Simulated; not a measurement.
# CuBe7S8, r2SCAN +U: a self-consistent calculation at fixed positions

Program: an electronic-structure code (development build), plane waves with its own PAW datasets. The cell is a crystal's, with a point defect. It was generated, and needn't be a real material.

## Input

Lengths are in Å, energies in eV and positions fractional. Keys for the starting density, mixing and convergence are left out.

```yaml
crystal:
  lattice:
    - [0.0, 4.84443032, 4.84443032]
    - [4.84443032, 0.0, 4.84443032]
    - [4.84443032, 4.84443032, 0.0]
  atoms:
    - { symbol: Cu, position: [0.0, 0.0, 0.0], spin: 2.0 }
    - { symbol: Be, position: [0.0, 0.0, 0.5] }
    - { symbol: Be, position: [0.0, 0.5, 0.0] }
    - { symbol: Be, position: [0.0, 0.5, 0.5] }
    - { symbol: Be, position: [0.5, 0.0, 0.0] }
    - { symbol: Be, position: [0.5, 0.0, 0.5] }
    - { symbol: Be, position: [0.5, 0.5, 0.0] }
    - { symbol: Be, position: [0.5, 0.5, 0.5] }
    - { symbol: S, position: [0.125, 0.125, 0.125] }
    - { symbol: S, position: [0.125, 0.125, 0.625] }
    - { symbol: S, position: [0.125, 0.625, 0.125] }
    - { symbol: S, position: [0.125, 0.625, 0.625] }
    - { symbol: S, position: [0.625, 0.125, 0.125] }
    - { symbol: S, position: [0.625, 0.125, 0.625] }
    - { symbol: S, position: [0.625, 0.625, 0.125] }
    - { symbol: S, position: [0.625, 0.625, 0.625] }
kpoints:
  mp_grid: { grid: [3, 3, 3], shift: [0.0, 0.0, 0.0] }
magnetization:
  spin_polarized: true
scf:
  occupations: { method: fermi_dirac }
hamiltonian:
  pseudopotentials: { kind: paw }
  xc: r2scan
  hubbard:
    projectors: all-electron-ortho-atomic
    sites: [{ species: Cu, l: d, u_eff: 6.55 }]
basis:
  ecutwfc: 500
total_charge: 1
```

## Result

- Free energy: -14552.6350 eV per cell, -909.5397 eV per atom (its zero depends on the PAW datasets)
- Energy extrapolated to zero smearing: -14552.5717 eV per cell
- Valence electrons: 80
- k-points at the start of the run: 4
- Spin: collinear, with every site's spin moment under 0.01 μB

Electrons near each atom are the smooth valence density's integral over a sphere (radii in Å: Cu 1.40, Be 1.31, S 1.32). The spheres may overlap, only waves up to 11 Å⁻¹ are summed, and the values aren't ionic charges.

| Atom | Electrons |
|---|---|
| Cu 1 | 19.54 |
| Be 2 | 2.36 |
| Be 3 | 2.36 |
| Be 4 | 2.36 |
| Be 5 | 2.36 |
| Be 6 | 2.36 |
| Be 7 | 2.36 |
| Be 8 | 2.38 |
| S 9 | 5.59 |
| S 10 | 5.59 |
| S 11 | 5.59 |
| S 12 | 5.56 |
| S 13 | 5.59 |
| S 14 | 5.56 |
| S 15 | 5.56 |
| S 16 | 5.56 |

Eigenvalues of the Hubbard occupation matrices (spin up; spin down):

- Cu 1 3d: 0.95 0.95 0.95 0.99 0.99; 0.95 0.95 0.95 0.99 0.99

Long-wave Fourier components of the smooth valence density, as its integral over the cell times exp(-iG·r), in electrons:

| h k l | d, Å | Re | Im |
|---|---|---|---|
| 0 0 1 | 5.594 | 16.0 | 0.04 |
| 0 1 0 | 5.594 | 16.0 | 0.04 |
| 1 0 0 | 5.594 | 16.0 | 0.04 |
| 1 1 1 | 5.594 | 16.0 | -0.04 |
| 0 1 1 | 4.844 | 15.7 | 0.00 |
| 1 0 1 | 4.844 | 15.7 | 0.00 |
| 1 1 0 | 4.844 | 15.7 | 0.00 |
| 0 1 -1 | 3.425 | 14.7 | 0.00 |
| 1 0 -1 | 3.425 | 14.7 | 0.00 |
| 1 1 2 | 3.425 | 14.7 | 0.00 |
| 1 2 1 | 3.425 | 14.7 | 0.00 |
| 1 -1 0 | 3.425 | 14.7 | 0.00 |
| 2 1 1 | 3.425 | 14.7 | 0.00 |
| 0 1 2 | 2.921 | 13.9 | 0.05 |

This state isn't known to be the ground state.
